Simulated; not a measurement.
# Yb2Se2, PBE: a self-consistent calculation at fixed positions

Program: an electronic-structure code (development build), plane waves with its own PAW datasets. The cell is strained, with displaced atoms. It was generated, and needn't be a real material.

## Input

Lengths are in Å, energies in eV and positions fractional. Keys for the starting density, mixing and convergence are left out.

```yaml
crystal:
  lattice:
    - [-2.953653, 5.848035, 2.809343]
    - [2.949083, -0.041686, 2.888143]
    - [2.972741, 2.966233, -0.065344]
  atoms:
    - { symbol: Yb, position: [0.03961, 0.947933, 0.035421] }
    - { symbol: Yb, position: [0.542053, 0.511948, 0.966301] }
    - { symbol: Se, position: [0.246889, 0.723249, 0.561512] }
    - { symbol: Se, position: [0.725649, 0.27953, 0.582417] }
kpoints:
  mp_grid: { grid: [3, 5, 5], shift: [0.5, 0.0, 0.5] }
magnetization:
  spin_polarized: false
scf:
  occupations: { method: fermi_dirac }
  lower_state_search: "off"
hamiltonian:
  pseudopotentials: { kind: paw }
  xc: pbe
basis:
  ecutwfc: 420
```

## Result

- Free energy: -38534.7050 eV per cell, -9633.6763 eV per atom (its zero depends on the PAW datasets)
- Energy extrapolated to zero smearing: -38534.6713 eV per cell
- Valence electrons: 80
- k-points at the start of the run: 38
- Spin: not polarised

Electrons near each atom are the smooth valence density's integral over a sphere (radii in Å: Yb 1.40, Se 1.40). The spheres may overlap, only waves up to 11 Å⁻¹ are summed, and the values aren't ionic charges.

| Atom | Electrons |
|---|---|
| Yb 1 | 22.10 |
| Yb 2 | 22.24 |
| Se 3 | 15.20 |
| Se 4 | 15.31 |

Long-wave Fourier components of the smooth valence density, as its integral over the cell times exp(-iG·r), in electrons:

| h k l | d, Å | Re | Im |
|---|---|---|---|
| 1 0 0 | 6.709 | -1.89 | 0.16 |
| 1 0 1 | 3.603 | -1.95 | -7.32 |
| 0 1 1 | 3.551 | 5.30 | -3.18 |
| 0 1 0 | 3.533 | -5.18 | 7.16 |
| 0 0 1 | 3.453 | 13.3 | 10.3 |
| 1 -1 0 | 3.416 | 9.29 | -15.2 |
| 2 0 0 | 3.355 | 7.63 | -21.3 |
| 1 1 1 | 3.351 | 13.2 | 3.73 |
| 1 -1 -1 | 2.962 | 48.0 | -1.27 |
| 2 0 1 | 2.954 | 48.6 | -21.9 |
| 1 1 0 | 2.900 | 52.6 | -2.47 |
| 1 0 -1 | 2.720 | 4.03 | 8.11 |
| 2 -1 0 | 2.714 | 2.72 | -3.50 |
| 2 1 1 | 2.642 | -2.11 | 0.59 |

This state isn't known to be the ground state.
